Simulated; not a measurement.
# NaCoZr2F11, r2SCAN: a self-consistent calculation at fixed positions

Program: an electronic-structure code (development build), plane waves with its own PAW datasets. The cell is disordered. It was generated, and needn't be a real material.

## Input

Lengths are in Å, energies in eV and positions fractional. Keys for the starting density, mixing and convergence are left out.

```yaml
crystal:
  lattice:
    - [7.945581, -0.155087, -0.348758]
    - [-0.128202, 5.990604, -1.193171]
    - [0.458166, -0.077437, 4.883516]
  atoms:
    - { symbol: Na, position: [0.875706, 0.397381, 0.290324] }
    - { symbol: Co, position: [0.431639, 0.782604, 0.496138] }
    - { symbol: Zr, position: [0.060246, 0.925422, 0.416792] }
    - { symbol: Zr, position: [0.558473, 0.429796, 0.814305] }
    - { symbol: F, position: [0.289246, 0.689215, 0.03632] }
    - { symbol: F, position: [0.841438, 0.796012, 0.905547] }
    - { symbol: F, position: [0.14743, 0.354476, 0.700451] }
    - { symbol: F, position: [0.739074, 0.953257, 0.66236] }
    - { symbol: F, position: [0.306959, 0.354214, 0.193339] }
    - { symbol: F, position: [0.597352, 0.850162, 0.122118] }
    - { symbol: F, position: [0.640212, 0.118215, 0.068872] }
    - { symbol: F, position: [0.090604, 0.118938, 0.962043] }
    - { symbol: F, position: [0.94804, 0.516435, 0.81847] }
    - { symbol: F, position: [0.403002, 0.129308, 0.348492] }
    - { symbol: F, position: [0.392457, 0.005438, 0.959283] }
kpoints:
  mp_grid: { grid: [3, 3, 4], shift: [0.5, 0.0, 0.0] }
magnetization:
  spin_polarized: false
scf:
  occupations: { method: cold, width: 0.0152 }
  lower_state_search: "off"
hamiltonian:
  pseudopotentials: { kind: paw }
  xc: r2scan
basis:
  ecutwfc: 500
```

## Result

- Free energy: -23894.7253 eV per cell, -1592.9817 eV per atom (its zero depends on the PAW datasets)
- Energy extrapolated to zero smearing: -23894.7247 eV per cell
- Valence electrons: 127
- k-points at the start of the run: 19
- Spin: not polarised

Electrons near each atom are the smooth valence density's integral over a sphere (radii in Å: Na 1.40, Co 1.39, Zr 1.40, F 0.96). The spheres may overlap, only waves up to 11 Å⁻¹ are summed, and the values aren't ionic charges.

| Atom | Electrons |
|---|---|
| Na 1 | 8.14 |
| Co 2 | 15.70 |
| Zr 3 | 9.22 |
| Zr 4 | 9.24 |
| F 5 | 6.59 |
| F 6 | 6.56 |
| F 7 | 6.54 |
| F 8 | 6.58 |
| F 9 | 6.53 |
| F 10 | 6.59 |
| F 11 | 6.59 |
| F 12 | 6.59 |
| F 13 | 6.56 |
| F 14 | 6.55 |
| F 15 | 6.57 |

Long-wave Fourier components of the smooth valence density, as its integral over the cell times exp(-iG·r), in electrons:

| h k l | d, Å | Re | Im |
|---|---|---|---|
| 1 0 0 | 7.943 | -14.1 | -7.52 |
| 0 1 0 | 5.970 | 12.7 | 6.36 |
| 1 -1 0 | 4.822 | -6.51 | 10.5 |
| 0 0 1 | 4.790 | 10.1 | 0.19 |
| 1 1 0 | 4.724 | -13.0 | -9.12 |
| 0 1 -1 | 4.191 | 2.45 | -1.03 |
| 1 0 1 | 4.184 | -6.56 | 13.1 |
| 1 0 -1 | 4.024 | 8.70 | -2.04 |
| 2 0 0 | 3.971 | 11.1 | 11.7 |
| 1 -1 1 | 3.792 | -0.32 | 3.52 |
| 1 1 -1 | 3.627 | -3.34 | 13.6 |
| 0 1 1 | 3.402 | -5.50 | -15.2 |
| 2 -1 0 | 3.340 | 14.4 | -12.0 |
| 2 1 0 | 3.274 | -12.3 | -3.93 |

This state isn't known to be the ground state.
